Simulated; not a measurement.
# K2Ni8O16, a composed functional: a self-consistent calculation at fixed positions

Program: an electronic-structure code (development build), plane waves with its own PAW datasets. The cell is a slab in vacuum. It was generated, and needn't be a real material.

## Input

Lengths are in Å, energies in eV and positions fractional. Keys for the starting density, mixing and convergence are left out.

```yaml
crystal:
  lattice:
    - [7.308773, 0.0, 0.0]
    - [-0.594451, 3.053743, 0.0]
    - [0.0, 0.0, 30.39124474]
  atoms:
    - { symbol: K, position: [0.006286, 0.965155, 0.49460261] }
    - { symbol: K, position: [0.004329, 0.372458, 0.72031419] }
    - { symbol: Ni, position: [0.524357, 0.282123, 0.30714611] }
    - { symbol: Ni, position: [0.524262, 0.729244, 0.53765267] }
    - { symbol: Ni, position: [0.18591, 0.566653, 0.37343226] }
    - { symbol: Ni, position: [0.186455, 0.004471, 0.60126762] }
    - { symbol: Ni, position: [0.488224, 0.199396, 0.44982373] }
    - { symbol: Ni, position: [0.491898, 0.660339, 0.67862572] }
    - { symbol: Ni, position: [0.817331, 0.879871, 0.3842227] }
    - { symbol: Ni, position: [0.828247, 0.341036, 0.60979483] }
    - { symbol: O, position: [0.39704, 0.694045, 0.33509144] }
    - { symbol: O, position: [0.388975, 0.111336, 0.55938427] }
    - { symbol: O, position: [0.311569, 0.131274, 0.40608509] }
    - { symbol: O, position: [0.312957, 0.559368, 0.63098163] }
    - { symbol: O, position: [0.629762, 0.792088, 0.42546251] }
    - { symbol: O, position: [0.615092, 0.21574, 0.65319134] }
    - { symbol: O, position: [0.705177, 0.367205, 0.35332295] }
    - { symbol: O, position: [0.715462, 0.794222, 0.5788405] }
    - { symbol: O, position: [0.648816, 0.822899, 0.27968581] }
    - { symbol: O, position: [0.640715, 0.276432, 0.50594046] }
    - { symbol: O, position: [0.063404, 0.023063, 0.34690827] }
    - { symbol: O, position: [0.055679, 0.456911, 0.5743071] }
    - { symbol: O, position: [0.359522, 0.620292, 0.48314697] }
    - { symbol: O, position: [0.371682, 0.076406, 0.70503884] }
    - { symbol: O, position: [0.940491, 0.423486, 0.41021228] }
    - { symbol: O, position: [0.95801, 0.876177, 0.63863749] }
kpoints:
  mp_grid: { grid: [3, 6, 1], shift: [0.5, 0.5, 0.0] }
magnetization:
  spin_polarized: false
scf:
  occupations: { method: methfessel_paxton, width: 0.0695 }
  lower_state_search: "off"
hamiltonian:
  pseudopotentials: { kind: paw }
  xc: { exchange: { slater: 0.72, rpbe: 0.28 }, correlation: pbe }
efield:
  axis: 3
  dipole_correction: true
basis:
  ecutwfc: 420
```

## Result

- Free energy: -57988.3275 eV per cell, -2230.3203 eV per atom (its zero depends on the PAW datasets)
- Energy extrapolated to zero smearing: -57988.3257 eV per cell
- Valence electrons: 258
- k-points at the start of the run: 9
- Spin: not polarised

Electrons near each atom are the smooth valence density's integral over a sphere (radii in Å: K 1.40, Ni 1.38, O 0.95). The spheres may overlap, only waves up to 11 Å⁻¹ are summed, and the values aren't ionic charges.

| Atom | Electrons |
|---|---|
| K 1 | 7.82 |
| K 2 | 7.80 |
| Ni 3 | 17.92 |
| Ni 4 | 18.37 |
| Ni 5 | 18.02 |
| Ni 6 | 18.11 |
| Ni 7 | 18.12 |
| Ni 8 | 18.13 |
| Ni 9 | 18.33 |
| Ni 10 | 18.06 |
| O 11 | 5.47 |
| O 12 | 5.50 |
| O 13 | 5.48 |
| O 14 | 5.44 |
| O 15 | 5.49 |
| O 16 | 5.48 |
| O 17 | 5.46 |
| O 18 | 5.50 |
| O 19 | 5.33 |
| O 20 | 5.45 |
| O 21 | 5.42 |
| O 22 | 5.49 |
| O 23 | 5.42 |
| O 24 | 5.46 |
| O 25 | 5.47 |
| O 26 | 5.48 |

Long-wave Fourier components of the smooth valence density, as its integral over the cell times exp(-iG·r), in electrons:

| h k l | d, Å | Re | Im |
|---|---|---|---|
| 0 0 1 | 30.391 | -181 | 0.80 |
| 0 0 2 | 15.196 | 27.2 | -0.83 |
| 0 0 3 | 10.130 | 67.2 | 3.00 |
| 0 0 4 | 7.598 | -59.2 | -8.51 |
| 1 0 0 | 7.174 | -40.9 | 2.81 |
| 1 0 1 | 6.982 | 33.8 | 7.03 |
| 1 0 -1 | 6.982 | 17.4 | -9.91 |
| 1 0 2 | 6.487 | -4.56 | -3.23 |
| 1 0 -2 | 6.487 | 2.06 | 2.84 |
| 0 0 5 | 6.078 | 15.4 | 12.0 |
| 1 0 3 | 5.855 | -0.98 | -4.70 |
| 1 0 -3 | 5.855 | 10.4 | 3.41 |
| 1 0 4 | 5.216 | -35.1 | -2.93 |
| 1 0 -4 | 5.216 | -40.7 | 6.20 |

This state isn't known to be the ground state.
